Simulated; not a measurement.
# Tb2P2O8, PBE: a self-consistent calculation at fixed positions

Program: an electronic-structure code (development build), plane waves with its own PAW datasets. The cell is disordered. It was generated, and needn't be a real material.

## Input

Lengths are in Å, energies in eV and positions fractional. Keys for the starting density, mixing and convergence are left out.

```yaml
crystal:
  lattice:
    - [5.816962, 0.103298, -0.115713]
    - [0.366251, 5.52095, 0.972303]
    - [0.515505, 0.666257, 5.265107]
  atoms:
    - { symbol: Tb, position: [0.286777, 0.881164, 0.485644] }
    - { symbol: Tb, position: [0.861399, 0.019793, 0.996139] }
    - { symbol: P, position: [0.711363, 0.491963, 0.136776] }
    - { symbol: P, position: [0.375317, 0.327276, 0.947776] }
    - { symbol: O, position: [0.696185, 0.730836, 0.727534] }
    - { symbol: O, position: [0.34447, 0.363874, 0.469872] }
    - { symbol: O, position: [0.069675, 0.551763, 0.041374] }
    - { symbol: O, position: [0.716019, 0.061051, 0.491106] }
    - { symbol: O, position: [0.354505, 0.613398, 0.134272] }
    - { symbol: O, position: [0.096786, 0.418015, 0.691505] }
    - { symbol: O, position: [0.972108, 0.581536, 0.371246] }
    - { symbol: O, position: [0.34327, 0.951119, 0.957698] }
kpoints:
  mp_grid: { grid: [3, 4, 4], shift: [0.5, 0.5, 0.0] }
magnetization:
  spin_polarized: false
scf:
  occupations: { method: fermi_dirac }
  lower_state_search: "off"
hamiltonian:
  pseudopotentials: { kind: paw }
  xc: pbe
basis:
  ecutwfc: 420
```

## Result

- Free energy: -25910.9431 eV per cell, -2159.2453 eV per atom (its zero depends on the PAW datasets)
- Energy extrapolated to zero smearing: -25910.0408 eV per cell
- Valence electrons: 96
- k-points at the start of the run: 24
- Spin: not polarised

Electrons near each atom are the smooth valence density's integral over a sphere (radii in Å: Tb 1.40, P 1.39, O 0.95). The spheres may overlap, only waves up to 11 Å⁻¹ are summed, and the values aren't ionic charges.

| Atom | Electrons |
|---|---|
| Tb 1 | 16.63 |
| Tb 2 | 16.68 |
| P 3 | 4.23 |
| P 4 | 4.26 |
| O 5 | 5.37 |
| O 6 | 5.33 |
| O 7 | 5.43 |
| O 8 | 5.35 |
| O 9 | 5.43 |
| O 10 | 5.38 |
| O 11 | 5.36 |
| O 12 | 5.47 |

Long-wave Fourier components of the smooth valence density, as its integral over the cell times exp(-iG·r), in electrons:

| h k l | d, Å | Re | Im |
|---|---|---|---|
| 1 0 0 | 5.791 | 5.52 | -9.62 |
| 0 1 0 | 5.350 | 9.28 | 11.6 |
| 0 0 1 | 5.078 | 2.20 | -1.20 |
| 0 1 1 | 4.387 | 3.79 | 0.88 |
| 1 1 0 | 4.049 | 2.13 | 6.70 |
| 1 0 1 | 3.933 | 5.44 | 13.8 |
| 1 -1 0 | 3.820 | -9.13 | 9.85 |
| 1 0 -1 | 3.712 | 11.9 | 13.5 |
| 1 1 1 | 3.675 | 10.7 | 0.54 |
| 1 -1 -1 | 3.342 | 16.3 | 5.93 |
| 0 1 -1 | 3.236 | 0.05 | -7.32 |
| 2 0 0 | 2.895 | -16.8 | 18.8 |
| 1 -1 1 | 2.827 | 6.16 | 16.8 |
| 1 1 -1 | 2.823 | 2.79 | 15.9 |

This state isn't known to be the ground state.
